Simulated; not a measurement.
# CuN2Be2, a composed functional: a self-consistent calculation at fixed positions

Program: an electronic-structure code (development build), plane waves with its own PAW datasets. The cell is a known structure type with other elements put in, at an estimated volume. It was generated, and needn't be a real material.

## Input

Lengths are in Å, energies in eV and positions fractional. Keys for the starting density, mixing and convergence are left out.

```yaml
crystal:
  lattice:
    - [1.469361, 2.545002, 0.0]
    - [-1.469361, 2.545002, 0.0]
    - [0.0, 0.0, 5.059457]
  atoms:
    - { symbol: Cu, position: [0.0, 0.0, 0.0], spin: 1.0 }
    - { symbol: "N", position: [0.33333, 0.33334, 0.2759] }
    - { symbol: "N", position: [0.66667, 0.66666, 0.7241] }
    - { symbol: Be, position: [0.33333, 0.33334, 0.622] }
    - { symbol: Be, position: [0.66667, 0.66666, 0.378] }
kpoints:
  mp_grid: { grid: [7, 7, 4], shift: [0, 0, 0] }
magnetization:
  spin_polarized: true
scf:
  occupations: { method: gaussian, width: 0.2592 }
hamiltonian:
  pseudopotentials: { kind: paw }
  xc:
    exchange: pbe
    correlation: pbe
    exx: { coeff: 0.489, omega: 0.257 }
basis:
  ecutwfc: 420
```

## Result

- Free energy: -7579.1337 eV per cell, -1515.8267 eV per atom (its zero depends on the PAW datasets)
- Energy extrapolated to zero smearing: -7579.1337 eV per cell
- Valence electrons: 33
- k-points at the start of the run: 28
- Spin: collinear
- Total spin moment of the cell: about 1.0 μB

Electrons near each atom are the smooth valence density's integral over a sphere (radii in Å: Cu 1.40, N 1.02, Be 1.31). The spheres may overlap, only waves up to 11 Å⁻¹ are summed, and the values aren't ionic charges. The spin moments are the program's own, from other spheres that don't overlap.

| Atom | Electrons | Spin moment, μB |
|---|---|---|
| Cu 1 | 18.60 | 0.84 |
| N 2 | 5.17 | 0.07 |
| N 3 | 5.17 | 0.07 |
| Be 4 | 3.68 | 0.01 |
| Be 5 | 3.68 | 0.01 |

Long-wave Fourier components of the smooth valence density, as its integral over the cell times exp(-iG·r), in electrons:

| h k l | d, Å | Re | Im |
|---|---|---|---|
| 0 0 1 | 5.059 | 13.7 | 0.00 |
| 0 1 0 | 2.545 | 9.91 | 0.00 |
| 1 0 0 | 2.545 | 9.91 | 0.00 |
| 1 1 0 | 2.545 | 9.96 | 0.00 |
| 0 0 2 | 2.530 | 7.60 | 0.00 |
| 0 1 1 | 2.274 | 8.86 | 0.00 |
| 0 1 -1 | 2.274 | 17.2 | 0.00 |
| 1 0 1 | 2.274 | 8.86 | 0.00 |
| 1 0 -1 | 2.274 | 17.2 | 0.00 |
| 1 1 1 | 2.274 | 17.4 | 0.00 |
| 1 1 -1 | 2.274 | 8.87 | 0.00 |
| 0 1 2 | 1.794 | 12.9 | 0.00 |
| 0 1 -2 | 1.794 | 11.0 | 0.00 |
| 1 0 2 | 1.794 | 12.9 | 0.00 |

This state isn't known to be the ground state.
